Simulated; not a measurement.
# Mn2Ti2O6, r2SCAN: a self-consistent calculation at fixed positions

Program: an electronic-structure code (development build), plane waves with its own PAW datasets. The cell is strained, with displaced atoms. It was generated, and needn't be a real material.

## Input

Lengths are in Å, energies in eV and positions fractional. Keys for the starting density, mixing and convergence are left out.

```yaml
crystal:
  lattice:
    - [2.720778, 4.586093, -0.026586]
    - [-2.461535, 4.436418, 0.035234]
    - [-0.143687, -3.002878, 4.609013]
  atoms:
    - { symbol: Mn, position: [0.385101, 0.353601, 0.063992], spin: 4.5 }
    - { symbol: Mn, position: [0.625114, 0.659696, 0.921585], spin: -4.5 }
    - { symbol: Ti, position: [0.153594, 0.122766, 0.418741], spin: -1.0 }
    - { symbol: Ti, position: [0.88103, 0.834682, 0.56961], spin: 1.0 }
    - { symbol: O, position: [0.586064, 0.940713, 0.73124] }
    - { symbol: O, position: [0.218567, 0.573819, 0.756332] }
    - { symbol: O, position: [0.955869, 0.223291, 0.734822] }
    - { symbol: O, position: [0.40889, 0.05058, 0.258454] }
    - { symbol: O, position: [0.797767, 0.44002, 0.261418] }
    - { symbol: O, position: [0.037318, 0.796059, 0.267745] }
kpoints:
  mp_grid: { grid: [4, 4, 4], shift: [0.0, 0.0, 0.5] }
magnetization:
  spin_polarized: true
scf:
  occupations: { method: fermi_dirac }
hamiltonian:
  pseudopotentials: { kind: paw }
  xc: r2scan
basis:
  ecutwfc: 500
```

## Result

- Free energy: -16240.1427 eV per cell, -1624.0143 eV per atom (its zero depends on the PAW datasets)
- Energy extrapolated to zero smearing: -16240.1427 eV per cell
- Valence electrons: 90
- k-points at the start of the run: 32
- Spin: collinear
- Total spin moment of the cell: about 0.0 μB

Electrons near each atom are the smooth valence density's integral over a sphere (radii in Å: Mn 1.40, Ti 1.40, O 0.95). The spheres may overlap, only waves up to 11 Å⁻¹ are summed, and the values aren't ionic charges. The spin moments are the program's own, from other spheres that don't overlap.

| Atom | Electrons | Spin moment, μB |
|---|---|---|
| Mn 1 | 14.18 | 4.03 |
| Mn 2 | 14.26 | -3.97 |
| Ti 3 | 12.36 | -0.03 |
| Ti 4 | 12.11 | 0.01 |
| O 5 | 5.79 | 0.00 |
| O 6 | 5.85 | 0.00 |
| O 7 | 5.73 | -0.01 |
| O 8 | 5.80 | 0.00 |
| O 9 | 5.81 | 0.01 |
| O 10 | 5.82 | 0.00 |

Long-wave Fourier components of the smooth valence density, as the integral over the cell of the density times exp(-iG·r), in electrons:

| h k l | d, Å | Re | Im |
|---|---|---|---|
| 0 0 1 | 4.611 | 3.76 | 0.42 |
| 1 0 0 | 4.342 | -2.14 | -0.73 |
| 1 1 -1 | 4.280 | 1.22 | 1.40 |
| 0 1 0 | 4.202 | -0.23 | 2.51 |
| 1 0 -1 | 3.868 | -14.6 | 1.11 |
| 1 1 0 | 3.780 | -9.96 | -0.70 |
| 0 1 -1 | 3.664 | -9.87 | 0.58 |
| 0 1 1 | 2.744 | -27.9 | -2.53 |
| 1 1 -2 | 2.739 | -24.9 | 3.21 |
| 1 0 1 | 2.739 | -29.7 | -0.47 |
| 2 1 -1 | 2.665 | 18.8 | -4.55 |
| 1 -1 0 | 2.587 | 20.4 | -2.80 |
| 1 2 -1 | 2.535 | 19.1 | -0.51 |
| 1 0 -2 | 2.393 | -4.88 | -0.33 |

This state isn't known to be the ground state.
